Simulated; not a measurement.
# Pb4Y2, HSE06: a self-consistent calculation at fixed positions

Program: an electronic-structure code (development build), plane waves with its own PAW datasets. The cell is strained, with displaced atoms. It was generated, and needn't be a real material.

## Input

Lengths are in Å, energies in eV and positions fractional. Keys for the starting density, mixing and convergence are left out.

```yaml
crystal:
  lattice:
    - [4.608281, -0.116223, -0.109439]
    - [2.514364, -8.315826, 0.003182]
    - [0.107033, 0.031308, -4.521339]
  atoms:
    - { symbol: Pb, position: [0.42497, 0.153391, 0.763563] }
    - { symbol: Pb, position: [0.544086, 0.836101, 0.27354] }
    - { symbol: "Y", position: [0.074435, 0.808193, 0.76541] }
    - { symbol: "Y", position: [0.87937, 0.175171, 0.233694] }
    - { symbol: Pb, position: [0.760729, 0.525765, 0.743462] }
    - { symbol: Pb, position: [0.258295, 0.492553, 0.28535] }
kpoints:
  mp_grid: { grid: [3, 1, 3], shift: [0, 0, 0] }
magnetization:
  spin_polarized: false
scf:
  occupations: { method: fermi_dirac }
hamiltonian:
  pseudopotentials: { kind: paw }
  xc: hse06
basis:
  ecutwfc: 420
```

## Result

The hybrid ran on the mesh above. Its free energy and density were then corrected to a 4×3×4 mesh, by adding the change that a PBE run showed between the two meshes.

- Free energy: -55344.7477 eV per cell, -9224.1246 eV per atom (its zero depends on the PAW datasets)
- Valence electrons: 78
- k-points at the start of the run: 5
- Spin: not polarised

Electrons near each atom are the smooth valence density's integral over a sphere (radii in Å: Pb 1.40, Y 1.40). The spheres may overlap, only waves up to 11 Å⁻¹ are summed, and the values aren't ionic charges.

| Atom | Electrons |
|---|---|
| Pb 1 | 12.11 |
| Pb 2 | 12.12 |
| Y 3 | 8.80 |
| Y 4 | 8.76 |
| Pb 5 | 12.08 |
| Pb 6 | 12.06 |

Long-wave Fourier components of the smooth valence density, as its integral over the cell times exp(-iG·r), in electrons:

| h k l | d, Å | Re | Im |
|---|---|---|---|
| 0 1 0 | 8.249 | -3.54 | 2.32 |
| 0 0 1 | 4.517 | -1.84 | 0.36 |
| 1 1 0 | 4.491 | -6.40 | 0.64 |
| 1 0 0 | 4.373 | -6.86 | -0.12 |
| 0 2 0 | 4.125 | 1.62 | -3.70 |
| 0 1 -1 | 3.989 | 1.12 | -1.67 |
| 0 1 1 | 3.936 | 4.42 | -2.04 |
| 1 2 0 | 3.621 | 3.15 | -0.92 |
| 1 -1 0 | 3.443 | -4.01 | -0.50 |
| 1 1 1 | 3.255 | 2.11 | -4.43 |
| 1 0 1 | 3.223 | -2.21 | 3.39 |
| 1 1 -1 | 3.119 | 0.28 | 3.95 |
| 0 2 -1 | 3.070 | -11.7 | -1.67 |
| 1 0 -1 | 3.067 | 5.03 | -1.39 |

This state isn't known to be the ground state.
